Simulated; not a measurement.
# N2Zr4, r2SCAN: a self-consistent calculation at fixed positions

Program: an electronic-structure code (development build), plane waves with its own PAW datasets. The cell is a known structure type with other elements put in, at an estimated volume. It was generated, and needn't be a real material.

## Input

Lengths are in Å, energies in eV and positions fractional. Keys for the starting density, mixing and convergence are left out.

```yaml
crystal:
  lattice:
    - [0.0, 4.319499, 4.319499]
    - [4.319499, 0.0, 4.319499]
    - [4.319499, 4.319499, 0.0]
  atoms:
    - { symbol: "N", position: [0.0, 0.0, 0.0] }
    - { symbol: "N", position: [0.25, 0.25, 0.25] }
    - { symbol: Zr, position: [0.125, 0.125, 0.125] }
    - { symbol: Zr, position: [0.625, 0.125, 0.125] }
    - { symbol: Zr, position: [0.125, 0.125, 0.625] }
    - { symbol: Zr, position: [0.125, 0.625, 0.125] }
kpoints:
  mp_grid: { grid: [4, 4, 4], shift: [0.0, 0.0, 0.0] }
magnetization:
  spin_polarized: false
scf:
  occupations: { method: fermi_dirac }
  lower_state_search: "off"
hamiltonian:
  pseudopotentials: { kind: paw }
  xc: r2scan
basis:
  ecutwfc: 500
```

## Result

- Free energy: -17541.9690 eV per cell, -2923.6615 eV per atom (its zero depends on the PAW datasets)
- Energy extrapolated to zero smearing: -17541.8397 eV per cell
- Valence electrons: 58
- k-points at the start of the run: 8
- Spin: not polarised

Electrons near each atom are the smooth valence density's integral over a sphere (radii in Å: N 1.02, Zr 1.40). The spheres may overlap, only waves up to 11 Å⁻¹ are summed, and the values aren't ionic charges.

| Atom | Electrons |
|---|---|
| N 1 | 5.74 |
| N 2 | 5.74 |
| Zr 3 | 10.83 |
| Zr 4 | 10.83 |
| Zr 5 | 10.83 |
| Zr 6 | 10.83 |

Long-wave Fourier components of the smooth valence density, as its integral over the cell times exp(-iG·r), in electrons:

| h k l | d, Å | Re | Im |
|---|---|---|---|
| 0 0 1 | 4.988 | 17.0 | -17.0 |
| 0 1 0 | 4.988 | 17.0 | -17.0 |
| 1 0 0 | 4.988 | 17.0 | -17.0 |
| 1 1 1 | 4.988 | 17.0 | 17.0 |
| 0 1 -1 | 3.054 | 7.46 | 0.00 |
| 1 0 -1 | 3.054 | 7.46 | 0.00 |
| 1 1 2 | 3.054 | 7.46 | 0.00 |
| 1 2 1 | 3.054 | 7.46 | 0.00 |
| 1 -1 0 | 3.054 | 7.46 | 0.00 |
| 2 1 1 | 3.054 | 7.46 | 0.00 |
| 0 1 2 | 2.605 | -3.83 | -3.83 |
| 0 2 1 | 2.605 | -3.83 | -3.83 |
| 1 0 2 | 2.605 | -3.83 | -3.83 |
| 1 1 -1 | 2.605 | -3.83 | 3.83 |

This state isn't known to be the ground state.
